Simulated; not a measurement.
# Ge2Ru2Yb, r2SCAN: a self-consistent calculation at fixed positions

Program: an electronic-structure code (development build), plane waves with its own PAW datasets. The cell is strained, with displaced atoms. It was generated, and needn't be a real material.

## Input

Lengths are in Å, energies in eV and positions fractional. Keys for the starting density, mixing and convergence are left out.

```yaml
crystal:
  lattice:
    - [0.000211, 4.210556, -0.001442]
    - [4.210465, 0.000211, 7.0e-05]
    - [2.105256, 2.107058, -4.893239]
  atoms:
    - { symbol: Ge, position: [0.363219, 0.350201, 0.275292] }
    - { symbol: Ge, position: [0.621277, 0.619332, 0.743355] }
    - { symbol: Ru, position: [0.767944, 0.246208, 0.49278] }
    - { symbol: Ru, position: [0.245088, 0.766725, 0.493558] }
    - { symbol: Yb, position: [0.013143, 0.999628, 0.002165] }
kpoints:
  mp_grid: { grid: [5, 5, 4], shift: [0.0, 0.0, 0.5] }
magnetization:
  spin_polarized: false
scf:
  occupations: { method: fermi_dirac }
  lower_state_search: standard
hamiltonian:
  pseudopotentials: { kind: paw }
  xc: r2scan
basis:
  ecutwfc: 500
```

## Result

- Free energy: -34195.9592 eV per cell, -6839.1918 eV per atom (its zero depends on the PAW datasets)
- Energy extrapolated to zero smearing: -34195.8697 eV per cell
- Valence electrons: 84
- k-points at the start of the run: 50
- Spin: not polarised

Electrons near each atom are the smooth valence density's integral over a sphere (radii in Å: Ge 1.40, Ru 1.40, Yb 1.40). The spheres may overlap, only waves up to 11 Å⁻¹ are summed, and the values aren't ionic charges.

| Atom | Electrons |
|---|---|
| Ge 1 | 13.77 |
| Ge 2 | 13.52 |
| Ru 3 | 15.51 |
| Ru 4 | 15.52 |
| Yb 5 | 21.98 |

Long-wave Fourier components of the smooth valence density, as its integral over the cell times exp(-iG·r), in electrons:

| h k l | d, Å | Re | Im |
|---|---|---|---|
| 0 0 1 | 4.893 | -8.42 | -1.27 |
| 1 0 1 | 3.869 | 2.61 | -1.66 |
| 0 1 0 | 3.868 | 5.67 | -1.41 |
| 0 1 1 | 3.868 | 2.19 | -0.77 |
| 1 0 0 | 3.867 | 5.16 | -2.35 |
| 1 1 1 | 2.977 | 16.2 | 0.89 |
| 1 -1 0 | 2.977 | 16.5 | -2.30 |
| 1 0 2 | 2.579 | 30.3 | -2.57 |
| 0 1 -1 | 2.579 | 28.0 | 2.52 |
| 0 1 2 | 2.579 | 30.1 | -0.62 |
| 1 0 -1 | 2.578 | 27.5 | 0.57 |
| 1 1 2 | 2.544 | 28.9 | -1.58 |
| 1 -1 1 | 2.544 | 28.4 | -0.50 |
| 1 1 0 | 2.543 | 29.4 | -2.74 |

This state isn't known to be the ground state.
